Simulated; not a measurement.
# Rh6Ta2, a composed functional: a self-consistent calculation at fixed positions

Program: an electronic-structure code (development build), plane waves with its own PAW datasets. The cell is disordered. It was generated, and needn't be a real material.

## Input

Lengths are in Å, energies in eV and positions fractional. Keys for the starting density, mixing and convergence are left out.

```yaml
crystal:
  lattice:
    - [4.928178, -0.065707, -0.00786]
    - [0.31133, 5.00363, 0.018857]
    - [-0.185106, -0.679359, 4.971173]
  atoms:
    - { symbol: Rh, position: [0.425658, 0.248807, 0.94535] }
    - { symbol: Rh, position: [0.58374, 0.619883, 0.264931] }
    - { symbol: Rh, position: [0.902686, 0.879937, 0.564529] }
    - { symbol: Rh, position: [0.941878, 0.305926, 0.390291] }
    - { symbol: Rh, position: [0.808776, 0.947193, 0.041957] }
    - { symbol: Rh, position: [0.304373, 0.597517, 0.648588] }
    - { symbol: Ta, position: [0.435545, 0.112553, 0.429679] }
    - { symbol: Ta, position: [0.921199, 0.416165, 0.903776] }
kpoints:
  mp_grid: { grid: [4, 4, 4], shift: [0.0, 0.0, 0.0] }
magnetization:
  spin_polarized: false
scf:
  occupations: { method: gaussian, width: 0.0274 }
  lower_state_search: "off"
hamiltonian:
  pseudopotentials: { kind: paw }
  xc: { exchange: { rpw86: 0.35, rpbe: 0.65 }, correlation: pbe }
basis:
  ecutwfc: 420
```

## Result

- Free energy: -58466.6817 eV per cell, -7308.3352 eV per atom (its zero depends on the PAW datasets)
- Energy extrapolated to zero smearing: -58466.6802 eV per cell
- Valence electrons: 128
- k-points at the start of the run: 36
- Spin: not polarised

Electrons near each atom are the smooth valence density's integral over a sphere (radii in Å: Rh 1.40, Ta 1.40). The spheres may overlap, only waves up to 11 Å⁻¹ are summed, and the values aren't ionic charges.

| Atom | Electrons |
|---|---|
| Rh 1 | 16.79 |
| Rh 2 | 16.92 |
| Rh 3 | 16.70 |
| Rh 4 | 16.94 |
| Rh 5 | 16.78 |
| Rh 6 | 16.64 |
| Ta 7 | 11.41 |
| Ta 8 | 11.46 |

Long-wave Fourier components of the smooth valence density, as its integral over the cell times exp(-iG·r), in electrons:

| h k l | d, Å | Re | Im |
|---|---|---|---|
| 0 0 1 | 4.973 | -7.48 | -3.68 |
| 0 1 0 | 4.963 | -4.02 | -6.68 |
| 1 0 0 | 4.920 | -0.09 | 14.6 |
| 0 1 -1 | 3.771 | 4.76 | -7.78 |
| 1 1 0 | 3.575 | -0.60 | 13.8 |
| 1 0 -1 | 3.552 | -25.0 | 2.01 |
| 1 0 1 | 3.446 | 8.05 | 13.7 |
| 1 -1 0 | 3.420 | 14.3 | 13.3 |
| 0 1 1 | 3.302 | -0.25 | -11.6 |
| 1 1 -1 | 3.079 | 13.9 | 5.16 |
| 1 -1 1 | 2.914 | 7.24 | -13.3 |
| 1 1 1 | 2.754 | -29.4 | 11.7 |
| 1 -1 -1 | 2.730 | 2.00 | -0.46 |
| 0 0 2 | 2.487 | 16.1 | 5.21 |

This state isn't known to be the ground state.
